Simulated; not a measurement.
# RuLa, r2SCAN: a self-consistent calculation at fixed positions

Program: an electronic-structure code (development build), plane waves with its own PAW datasets. The cell is a known structure type with other elements put in, then strained and with its atoms displaced. It was generated, and needn't be a real material.

## Input

Lengths are in Å, energies in eV and positions fractional. Keys for the starting density, mixing and convergence are left out.

```yaml
crystal:
  lattice:
    - [3.42373, 0.069807, 0.053251]
    - [0.069807, 3.603429, -0.006216]
    - [0.053251, -0.006216, 3.70022]
  atoms:
    - { symbol: Ru, position: [0.484101, 0.4704, 0.491959] }
    - { symbol: La, position: [0.034954, 0.980572, 0.005374] }
kpoints:
  mp_grid: { grid: [5, 5, 5], shift: [0.0, 0.5, 0.5] }
magnetization:
  spin_polarized: false
scf:
  occupations: { method: fermi_dirac }
  lower_state_search: "off"
hamiltonian:
  pseudopotentials: { kind: paw }
  xc: r2scan
basis:
  ecutwfc: 500
```

## Result

- Free energy: -12155.4170 eV per cell, -6077.7085 eV per atom (its zero depends on the PAW datasets)
- Energy extrapolated to zero smearing: -12155.3967 eV per cell
- Valence electrons: 27
- k-points at the start of the run: 63
- Spin: not polarised

Electrons near each atom are the smooth valence density's integral over a sphere (radii in Å: Ru 1.40, La 1.40). The spheres may overlap, only waves up to 11 Å⁻¹ are summed, and the values aren't ionic charges.

| Atom | Electrons |
|---|---|
| Ru 1 | 15.08 |
| La 2 | 8.37 |

Long-wave Fourier components of the smooth valence density, as its integral over the cell times exp(-iG·r), in electrons:

| h k l | d, Å | Re | Im |
|---|---|---|---|
| 0 0 1 | 3.699 | -5.99 | -0.77 |
| 0 1 0 | 3.601 | -5.83 | -1.44 |
| 1 0 0 | 3.421 | -5.97 | -2.18 |
| 0 1 -1 | 2.586 | 11.2 | 1.58 |
| 0 1 1 | 2.575 | 10.9 | 2.19 |
| 1 0 1 | 2.550 | 10.9 | 0.52 |
| 1 1 0 | 2.531 | 10.6 | 2.03 |
| 1 0 -1 | 2.475 | 10.5 | -0.11 |
| 1 -1 0 | 2.432 | 10.1 | -1.52 |
| 1 1 1 | 2.108 | -4.19 | -2.30 |
| 1 1 -1 | 2.070 | -4.29 | -1.53 |
| 1 -1 1 | 2.055 | -4.53 | -0.37 |
| 1 -1 -1 | 2.010 | -4.34 | 0.34 |
| 0 0 2 | 1.849 | 5.86 | 0.43 |

This state isn't known to be the ground state.
